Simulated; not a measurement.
# I2NC5H3, a composed functional: a self-consistent calculation at fixed positions

Program: an electronic-structure code (development build), plane waves with its own PAW datasets. The cell is strained, with displaced atoms. It was generated, and needn't be a real material.

## Input

Lengths are in Å, energies in eV and positions fractional. Keys for the starting density, mixing and convergence are left out.

```yaml
crystal:
  lattice:
    - [-3.319592, 0.006174, 2.955644]
    - [3.344037, -0.122276, 2.982488]
    - [-0.148352, 8.451545, 2.809685]
  atoms:
    - { symbol: I, position: [0.026749, 0.03213, 0.652314] }
    - { symbol: I, position: [0.694708, 0.684167, 0.342636] }
    - { symbol: "N", position: [0.784561, 0.785878, 0.003533] }
    - { symbol: C, position: [0.744481, 0.733411, 0.866267] }
    - { symbol: C, position: [0.60162, 0.604319, 0.134444] }
    - { symbol: C, position: [0.53043, 0.524592, 0.850354] }
    - { symbol: C, position: [0.38729, 0.379177, 0.143516] }
    - { symbol: H, position: [0.497373, 0.490876, 0.748128] }
    - { symbol: H, position: [0.233958, 0.233909, 0.255569] }
    - { symbol: C, position: [0.338428, 0.347821, 0.002176] }
    - { symbol: H, position: [0.164767, 0.175084, 0.006247] }
kpoints:
  mp_grid: { grid: [4, 4, 2], shift: [0.5, 0.0, 0.5] }
magnetization:
  spin_polarized: false
scf:
  occupations: { method: fermi_dirac }
  lower_state_search: "off"
hamiltonian:
  pseudopotentials: { kind: paw }
  xc: { exchange: { pbe: 0.33, b88: 0.67 }, correlation: lda }
basis:
  ecutwfc: 420
```

## Result

- Free energy: -16897.7104 eV per cell, -1536.1555 eV per atom (its zero depends on the PAW datasets)
- Energy extrapolated to zero smearing: -16897.7104 eV per cell
- Valence electrons: 62
- k-points at the start of the run: 16
- Spin: not polarised

Electrons near each atom are the smooth valence density's integral over a sphere (radii in Å: I 1.40, N 1.02, C 1.06, H 0.66). The spheres may overlap, only waves up to 11 Å⁻¹ are summed, and the values aren't ionic charges.

| Atom | Electrons |
|---|---|
| I 1 | 15.15 |
| I 2 | 15.22 |
| N 3 | 5.54 |
| C 4 | 4.82 |
| C 5 | 4.92 |
| C 6 | 4.89 |
| C 7 | 5.00 |
| H 8 | 1.02 |
| H 9 | 0.84 |
| C 10 | 4.73 |
| H 11 | 0.98 |

Long-wave Fourier components of the smooth valence density, as its integral over the cell times exp(-iG·r), in electrons:

| h k l | d, Å | Re | Im |
|---|---|---|---|
| 0 0 1 | 8.500 | 1.07 | -0.39 |
| 0 1 0 | 4.359 | -1.61 | 12.4 |
| 1 0 0 | 4.277 | -0.50 | 13.2 |
| 1 0 1 | 4.270 | -1.78 | 11.8 |
| 0 0 2 | 4.250 | -5.33 | -0.66 |
| 0 1 1 | 4.246 | -1.38 | 12.5 |
| 0 1 -1 | 3.593 | -16.4 | -14.9 |
| 1 0 -1 | 3.488 | -16.1 | -14.6 |
| 1 0 2 | 3.478 | -15.0 | -15.0 |
| 0 1 2 | 3.410 | -14.7 | -15.3 |
| 1 -1 0 | 3.330 | 40.2 | -0.51 |
| 1 -1 1 | 3.141 | 0.36 | -0.10 |
| 1 -1 -1 | 3.061 | 1.74 | 0.45 |
| 1 1 1 | 2.967 | -7.01 | 22.8 |

This state isn't known to be the ground state.
